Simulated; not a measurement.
# Li2O8P2Ni2, PBE: a self-consistent calculation at fixed positions

Program: an electronic-structure code (development build), plane waves with its own PAW datasets. The cell matches entry 7222396 of the Crystallography Open Database, at 0.972 times its volume per atom.

## Input

Lengths are in Å, energies in eV and positions fractional. Keys for the starting density, mixing and convergence are left out.

```yaml
crystal:
  lattice:
    - [2.654154, 4.025913, 0.0]
    - [2.654154, -4.025913, 0.0]
    - [0.0, 0.0, -6.067304]
  atoms:
    - { symbol: Li, position: [0.675, 0.325, 0.75] }
    - { symbol: Li, position: [0.325, 0.675, 0.25] }
    - { symbol: O, position: [0.246, 0.754, 0.956] }
    - { symbol: O, position: [0.754, 0.246, 0.456] }
    - { symbol: O, position: [0.754, 0.246, 0.044] }
    - { symbol: O, position: [0.246, 0.754, 0.544] }
    - { symbol: P, position: [0.3504, 0.6496, 0.75] }
    - { symbol: P, position: [0.6496, 0.3504, 0.25] }
    - { symbol: O, position: [0.693, 0.761, 0.75] }
    - { symbol: O, position: [0.307, 0.239, 0.25] }
    - { symbol: O, position: [0.761, 0.693, 0.25] }
    - { symbol: O, position: [0.239, 0.307, 0.75] }
    - { symbol: Ni, position: [0.0, 0.0, 0.0] }
    - { symbol: Ni, position: [0.0, 0.0, 0.5] }
kpoints:
  mp_grid: { grid: [4, 4, 3], shift: [0.0, 0.0, 0.0] }
magnetization:
  spin_polarized: false
scf:
  occupations: { method: fermi_dirac }
  lower_state_search: "off"
hamiltonian:
  pseudopotentials: { kind: paw }
  xc: pbe
basis:
  ecutwfc: 420
```

## Result

- Free energy: -18143.5690 eV per cell, -1295.9692 eV per atom (its zero depends on the PAW datasets)
- Energy extrapolated to zero smearing: -18143.4097 eV per cell
- Valence electrons: 100
- k-points at the start of the run: 14
- Spin: not polarised

Electrons near each atom are the smooth valence density's integral over a sphere (radii in Å: Li 1.40, O 0.95, P 1.39, Ni 1.38). The spheres may overlap, only waves up to 11 Å⁻¹ are summed, and the values aren't ionic charges.

| Atom | Electrons |
|---|---|
| Li 1 | 3.63 |
| Li 2 | 3.63 |
| O 3 | 5.96 |
| O 4 | 5.96 |
| O 5 | 5.96 |
| O 6 | 5.96 |
| P 7 | 10.39 |
| P 8 | 10.39 |
| O 9 | 5.93 |
| O 10 | 5.93 |
| O 11 | 5.93 |
| O 12 | 5.93 |
| Ni 13 | 17.64 |
| Ni 14 | 17.64 |

Long-wave Fourier components of the smooth valence density, as its integral over the cell times exp(-iG·r), in electrons:

| h k l | d, Å | Re | Im |
|---|---|---|---|
| 0 1 0 | 4.432 | 23.1 | 0.00 |
| 1 0 0 | 4.432 | 23.1 | 0.00 |
| 1 -1 0 | 4.026 | 24.1 | 0.00 |
| 0 1 1 | 3.579 | -5.82 | 0.00 |
| 0 1 -1 | 3.579 | 5.82 | 0.00 |
| 1 0 1 | 3.579 | 5.82 | 0.00 |
| 1 0 -1 | 3.579 | -5.82 | 0.00 |
| 1 -1 1 | 3.355 | -8.07 | 0.00 |
| 1 -1 -1 | 3.355 | 8.07 | 0.00 |
| 0 0 2 | 3.034 | 17.7 | 0.00 |
| 1 1 0 | 2.654 | 31.8 | 0.00 |
| 0 1 2 | 2.503 | 29.9 | 0.00 |
| 0 1 -2 | 2.503 | 29.9 | 0.00 |
| 1 0 2 | 2.503 | 29.9 | 0.00 |

This state isn't known to be the ground state.
